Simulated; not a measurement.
# Au3In3Y3, r2SCAN: a self-consistent calculation at fixed positions

Program: an electronic-structure code (development build), plane waves with its own PAW datasets. The cell is a known structure type with other elements put in, then strained and with its atoms displaced. It was generated, and needn't be a real material.

## Input

Lengths are in Å, energies in eV and positions fractional. Keys for the starting density, mixing and convergence are left out.

```yaml
crystal:
  lattice:
    - [3.732317, 6.436147, -0.076115]
    - [-3.993733, 6.587076, -0.21983]
    - [0.074334, -0.088376, 3.946226]
  atoms:
    - { symbol: Au, position: [0.004318, 0.997496, 0.506984] }
    - { symbol: In, position: [0.269553, 0.755607, 0.027766] }
    - { symbol: In, position: [0.73923, 0.029072, 0.943401] }
    - { symbol: In, position: [0.026832, 0.248469, 0.966388] }
    - { symbol: "Y", position: [0.592266, 0.409975, 0.454946] }
    - { symbol: "Y", position: [0.45576, 0.979528, 0.544774] }
    - { symbol: "Y", position: [0.034658, 0.569303, 0.505183] }
    - { symbol: Au, position: [0.337502, 0.347679, 0.996905] }
    - { symbol: Au, position: [0.667303, 0.651877, 0.016709] }
kpoints:
  mp_grid: { grid: [3, 3, 5], shift: [0.5, 0.0, 0.0] }
magnetization:
  spin_polarized: false
scf:
  occupations: { method: fermi_dirac }
  lower_state_search: "off"
hamiltonian:
  pseudopotentials: { kind: paw }
  xc: r2scan
basis:
  ecutwfc: 500
```

## Result

- Free energy: -67911.6379 eV per cell, -7545.7375 eV per atom (its zero depends on the PAW datasets)
- Energy extrapolated to zero smearing: -67911.5957 eV per cell
- Valence electrons: 129
- k-points at the start of the run: 23
- Spin: not polarised

Electrons near each atom are the smooth valence density's integral over a sphere (radii in Å: Au 1.40, In 1.40, Y 1.40). The spheres may overlap, only waves up to 11 Å⁻¹ are summed, and the values aren't ionic charges.

| Atom | Electrons |
|---|---|
| Au 1 | 18.09 |
| In 2 | 11.65 |
| In 3 | 11.71 |
| In 4 | 11.61 |
| Y 5 | 8.89 |
| Y 6 | 8.87 |
| Y 7 | 8.84 |
| Au 8 | 18.11 |
| Au 9 | 18.03 |

Long-wave Fourier components of the smooth valence density, as its integral over the cell times exp(-iG·r), in electrons:

| h k l | d, Å | Re | Im |
|---|---|---|---|
| 0 1 0 | 6.752 | 2.15 | -1.71 |
| 1 0 0 | 6.528 | 1.22 | -1.50 |
| 1 1 0 | 6.503 | 7.35 | 0.06 |
| 0 0 1 | 3.941 | 21.1 | 3.18 |
| 1 -1 0 | 3.859 | 22.0 | 9.12 |
| 1 2 0 | 3.843 | 28.7 | 5.98 |
| 2 1 0 | 3.719 | 22.4 | -5.30 |
| 0 1 -1 | 3.487 | -19.4 | -8.96 |
| 1 1 -1 | 3.438 | -9.25 | 1.23 |
| 1 0 1 | 3.387 | -16.4 | 1.31 |
| 0 2 0 | 3.376 | 7.40 | 0.22 |
| 1 0 -1 | 3.361 | -13.8 | -4.28 |
| 0 1 1 | 3.326 | -11.3 | 5.07 |
| 1 1 1 | 3.307 | -13.7 | -6.04 |

This state isn't known to be the ground state.
